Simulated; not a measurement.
# Li2PS6, PBE: a self-consistent calculation at fixed positions

Program: an electronic-structure code (development build), plane waves with its own PAW datasets. The cell is a crystal's, with a point defect. It was generated, and needn't be a real material.

## Input

Lengths are in Å, energies in eV and positions fractional. Keys for the starting density, mixing and convergence are left out.

```yaml
crystal:
  lattice:
    - [5.694062, 3.561534, 0.037313]
    - [5.706375, -3.581067, -0.002193]
    - [3.876288, -0.036594, -5.484535]
  atoms:
    - { symbol: Li, position: [0.240765, 0.756388, 0.999148] }
    - { symbol: Li, position: [0.754247, 0.248301, 0.004329] }
    - { symbol: P, position: [0.846989, 0.838624, 0.583137] }
    - { symbol: S, position: [0.771071, 0.223756, 0.51318] }
    - { symbol: S, position: [0.230739, 0.772324, 0.499794] }
    - { symbol: S, position: [0.204348, 0.187171, 0.680536] }
    - { symbol: S, position: [0.807081, 0.790937, 0.323203] }
    - { symbol: S, position: [0.317117, 0.326949, 0.060995] }
    - { symbol: S, position: [0.682788, 0.671819, 0.941204] }
kpoints:
  mp_grid: { grid: [3, 3, 4], shift: [0.0, 0.5, 0.5] }
magnetization:
  spin_polarized: false
scf:
  occupations: { method: fermi_dirac }
  lower_state_search: "off"
hamiltonian:
  pseudopotentials: { kind: paw }
  xc: pbe
basis:
  ecutwfc: 420
```

## Result

- Free energy: -6576.5738 eV per cell, -730.7304 eV per atom (its zero depends on the PAW datasets)
- Energy extrapolated to zero smearing: -6576.4252 eV per cell
- Valence electrons: 47
- k-points at the start of the run: 18
- Spin: not polarised

Electrons near each atom are the smooth valence density's integral over a sphere (radii in Å: Li 1.40, P 1.39, S 1.32). The spheres may overlap, only waves up to 11 Å⁻¹ are summed, and the values aren't ionic charges.

| Atom | Electrons |
|---|---|
| Li 1 | 2.53 |
| Li 2 | 2.50 |
| P 3 | 5.09 |
| S 4 | 4.99 |
| S 5 | 5.00 |
| S 6 | 4.84 |
| S 7 | 5.30 |
| S 8 | 4.85 |
| S 9 | 5.36 |

Long-wave Fourier components of the smooth valence density, as its integral over the cell times exp(-iG·r), in electrons:

| h k l | d, Å | Re | Im |
|---|---|---|---|
| 1 0 0 | 5.681 | 2.57 | 2.80 |
| 0 1 0 | 5.662 | 2.03 | 3.24 |
| 0 0 1 | 5.496 | -2.84 | 2.07 |
| 1 1 1 | 5.405 | 0.81 | -3.00 |
| 0 1 1 | 4.919 | -4.22 | -1.15 |
| 1 0 1 | 4.866 | -4.13 | -1.59 |
| 1 1 0 | 4.665 | -0.44 | 2.67 |
| 1 -1 0 | 3.571 | 5.02 | -0.84 |
| 1 0 -1 | 3.411 | -7.05 | -1.83 |
| 0 1 -1 | 3.385 | -7.84 | -2.50 |
| 1 2 1 | 3.359 | 5.79 | -1.20 |
| 1 1 2 | 3.357 | 11.7 | 0.95 |
| 2 1 1 | 3.350 | 6.04 | -1.23 |
| 1 -1 -1 | 3.010 | 2.26 | -0.58 |

This state isn't known to be the ground state.
